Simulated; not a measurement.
# O3LaV, r2SCAN: a self-consistent calculation at fixed positions

Program: an electronic-structure code (development build), plane waves with its own PAW datasets. The cell is strained, with displaced atoms. It was generated, and needn't be a real material.

## Input

Lengths are in Å, energies in eV and positions fractional. Keys for the starting density, mixing and convergence are left out.

```yaml
crystal:
  lattice:
    - [3.945274, 0.100659, -0.048155]
    - [0.100659, 4.114489, -0.026905]
    - [-0.048155, -0.026905, 3.749102]
  atoms:
    - { symbol: O, position: [0.469073, 0.546696, 0.03024] }
    - { symbol: O, position: [0.02117, 0.448827, 0.524962] }
    - { symbol: O, position: [0.490231, 0.983785, 0.475396] }
    - { symbol: La, position: [0.019323, 0.037704, 0.966577] }
    - { symbol: V, position: [0.468967, 0.424358, 0.475841] }
kpoints:
  mp_grid: { grid: [5, 5, 5], shift: [0.5, 0.0, 0.0] }
magnetization:
  spin_polarized: false
scf:
  occupations: { method: fermi_dirac, width: 0.0298 }
  lower_state_search: "off"
hamiltonian:
  pseudopotentials: { kind: paw }
  xc: r2scan
basis:
  ecutwfc: 500
```

## Result

- Free energy: -10893.5705 eV per cell, -2178.7141 eV per atom (its zero depends on the PAW datasets)
- Energy extrapolated to zero smearing: -10893.5634 eV per cell
- Valence electrons: 42
- k-points at the start of the run: 63
- Spin: not polarised

Electrons near each atom are the smooth valence density's integral over a sphere (radii in Å: O 0.95, La 1.40, V 1.40). The spheres may overlap, only waves up to 11 Å⁻¹ are summed, and the values aren't ionic charges.

| Atom | Electrons |
|---|---|
| O 1 | 5.79 |
| O 2 | 5.81 |
| O 3 | 5.76 |
| La 4 | 8.20 |
| V 5 | 13.84 |

Long-wave Fourier components of the smooth valence density, as the integral over the cell of the density times exp(-iG·r), in electrons:

| h k l | d, Å | Re | Im |
|---|---|---|---|
| 0 1 0 | 4.110 | -7.68 | -5.63 |
| 1 0 0 | 3.941 | -8.82 | -4.59 |
| 0 0 1 | 3.748 | -9.05 | -1.23 |
| 1 1 0 | 2.918 | 5.59 | 1.69 |
| 0 1 -1 | 2.787 | 5.87 | 3.67 |
| 1 -1 0 | 2.776 | 6.63 | 2.32 |
| 0 1 1 | 2.752 | 6.00 | 6.12 |
| 1 0 -1 | 2.750 | 7.05 | -2.90 |
| 1 0 1 | 2.683 | 6.27 | 4.97 |
| 1 1 -1 | 2.333 | 6.96 | -3.03 |
| 1 1 1 | 2.273 | 8.17 | -4.97 |
| 1 -1 -1 | 2.240 | 5.81 | 3.05 |
| 1 -1 1 | 2.222 | 5.24 | 0.88 |
| 0 2 0 | 2.055 | 13.1 | 4.89 |

This state isn't known to be the ground state.
